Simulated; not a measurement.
# Cr2F4, PBE: a self-consistent calculation at fixed positions

Program: an electronic-structure code (development build), plane waves with its own PAW datasets. The cell is a known structure type with other elements put in, at an estimated volume. It was generated, and needn't be a real material.

## Input

Lengths are in Å, energies in eV and positions fractional. Keys for the starting density, mixing and convergence are left out.

```yaml
crystal:
  lattice:
    - [4.92119434, 0.0, 0.0]
    - [0.0, 4.92119434, 0.0]
    - [0.0, 0.0, 3.23495535]
  atoms:
    - { symbol: Cr, position: [0.0, 0.0, 0.0], spin: 4.0 }
    - { symbol: Cr, position: [0.5, 0.5, 0.5], spin: 4.0 }
    - { symbol: F, position: [0.304, 0.304, 0.0] }
    - { symbol: F, position: [0.696, 0.696, 0.0] }
    - { symbol: F, position: [0.804, 0.196, 0.5] }
    - { symbol: F, position: [0.196, 0.804, 0.5] }
kpoints:
  mp_grid: { grid: [4, 4, 6], shift: [0.0, 0.0, 0.0] }
magnetization:
  spin_polarized: true
scf:
  occupations: { method: fermi_dirac, width: 0.0116 }
hamiltonian:
  pseudopotentials: { kind: paw }
  xc: pbe
basis:
  ecutwfc: 420
```

## Result

- Free energy: -9990.7961 eV per cell, -1665.1327 eV per atom (its zero depends on the PAW datasets)
- Energy extrapolated to zero smearing: -9990.7957 eV per cell
- Valence electrons: 56
- k-points at the start of the run: 24
- Spin: collinear
- Total spin moment of the cell: about 8.0 μB

Electrons near each atom are the smooth valence density's integral over a sphere (radii in Å: Cr 1.40, F 0.96). The spheres may overlap, only waves up to 11 Å⁻¹ are summed, and the values aren't ionic charges. The spin moments are the program's own, from other spheres that don't overlap.

| Atom | Electrons | Spin moment, μB |
|---|---|---|
| Cr 1 | 13.17 | 3.26 |
| Cr 2 | 13.17 | 3.26 |
| F 3 | 6.72 | 0.03 |
| F 4 | 6.72 | 0.03 |
| F 5 | 6.72 | 0.03 |
| F 6 | 6.72 | 0.03 |

Long-wave Fourier components of the smooth valence density, as the integral over the cell of the density times exp(-iG·r), in electrons:

| h k l | d, Å | Re | Im |
|---|---|---|---|
| 1 1 0 | 3.480 | 22.8 | 0.00 |
| 1 -1 0 | 3.480 | 22.8 | 0.00 |
| 0 1 1 | 2.703 | 10.7 | 0.00 |
| 0 1 -1 | 2.703 | 10.7 | 0.00 |
| 1 0 1 | 2.703 | 10.7 | 0.00 |
| 1 0 -1 | 2.703 | 10.7 | 0.00 |
| 0 2 0 | 2.461 | 1.40 | 0.00 |
| 2 0 0 | 2.461 | 1.40 | 0.00 |
| 1 1 1 | 2.369 | -16.7 | 0.00 |
| 1 1 -1 | 2.369 | -16.7 | 0.00 |
| 1 -1 1 | 2.369 | 16.7 | 0.00 |
| 1 -1 -1 | 2.369 | 16.7 | 0.00 |
| 1 2 0 | 2.201 | 10.4 | 0.00 |
| 1 -2 0 | 2.201 | -10.4 | 0.00 |

This state isn't known to be the ground state.
